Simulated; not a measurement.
# Zn10C4, PBE: a self-consistent calculation at fixed positions

Program: an electronic-structure code (development build), plane waves with its own PAW datasets. The cell is a known structure type with other elements put in, at an estimated volume. It was generated, and needn't be a real material.

## Input

Lengths are in Å, energies in eV and positions fractional. Keys for the starting density, mixing and convergence are left out.

```yaml
crystal:
  lattice:
    - [0.0, 0.0, 5.528256]
    - [6.294131, -3.221908, 2.764128]
    - [6.294131, 3.221908, -2.764128]
  atoms:
    - { symbol: Zn, position: [0.25, 0.26, 0.26] }
    - { symbol: Zn, position: [0.25, 0.74, 0.74] }
    - { symbol: Zn, position: [0.75, 0.74, 0.74] }
    - { symbol: Zn, position: [0.75, 0.26, 0.26] }
    - { symbol: Zn, position: [0.25, 0.5, 0.5] }
    - { symbol: Zn, position: [0.75, 0.5, 0.5] }
    - { symbol: C, position: [0.755, 0.367, 0.877] }
    - { symbol: C, position: [0.245, 0.633, 0.123] }
    - { symbol: C, position: [0.745, 0.877, 0.367] }
    - { symbol: C, position: [0.255, 0.123, 0.633] }
    - { symbol: Zn, position: [0.155, 0.922, 0.232] }
    - { symbol: Zn, position: [0.845, 0.078, 0.768] }
    - { symbol: Zn, position: [0.345, 0.232, 0.922] }
    - { symbol: Zn, position: [0.655, 0.768, 0.078] }
kpoints:
  mp_grid: { grid: [4, 3, 3], shift: [0.5, 0.0, 0.0] }
magnetization:
  spin_polarized: false
scf:
  occupations: { method: cold, width: 0.0621 }
  lower_state_search: "off"
hamiltonian:
  pseudopotentials: { kind: paw }
  xc: pbe
basis:
  ecutwfc: 420
```

## Result

- Free energy: -34176.6893 eV per cell, -2441.1921 eV per atom (its zero depends on the PAW datasets)
- Energy extrapolated to zero smearing: -34176.6886 eV per cell
- Valence electrons: 136
- k-points at the start of the run: 12
- Spin: not polarised

Electrons near each atom are the smooth valence density's integral over a sphere (radii in Å: Zn 1.40, C 1.06). The spheres may overlap, only waves up to 11 Å⁻¹ are summed, and the values aren't ionic charges.

| Atom | Electrons |
|---|---|
| Zn 1 | 10.98 |
| Zn 2 | 10.98 |
| Zn 3 | 10.98 |
| Zn 4 | 10.98 |
| Zn 5 | 11.06 |
| Zn 6 | 11.06 |
| C 7 | 3.18 |
| C 8 | 3.18 |
| C 9 | 3.18 |
| C 10 | 3.18 |
| Zn 11 | 10.95 |
| Zn 12 | 10.95 |
| Zn 13 | 10.95 |
| Zn 14 | 10.95 |

Long-wave Fourier components of the smooth valence density, as its integral over the cell times exp(-iG·r), in electrons:

| h k l | d, Å | Re | Im |
|---|---|---|---|
| 0 1 1 | 6.294 | 3.79 | 0.00 |
| 0 0 1 | 5.736 | -2.47 | 0.00 |
| 0 1 0 | 5.736 | -2.47 | 0.00 |
| 0 2 1 | 3.516 | -9.21 | 0.00 |
| 0 1 2 | 3.516 | -9.21 | 0.00 |
| 1 2 0 | 3.491 | 14.0 | 0.00 |
| 1 -1 -1 | 3.491 | 14.0 | 0.00 |
| 1 0 -2 | 3.491 | -14.0 | 0.00 |
| 1 1 1 | 3.491 | -14.0 | 0.00 |
| 0 1 -1 | 3.222 | 29.6 | 0.00 |
| 0 2 2 | 3.147 | 28.7 | 0.00 |
| 0 0 2 | 2.868 | -23.3 | 0.00 |
| 0 2 0 | 2.868 | -23.3 | 0.00 |
| 2 1 -1 | 2.764 | -7.77 | 0.00 |

This state isn't known to be the ground state.
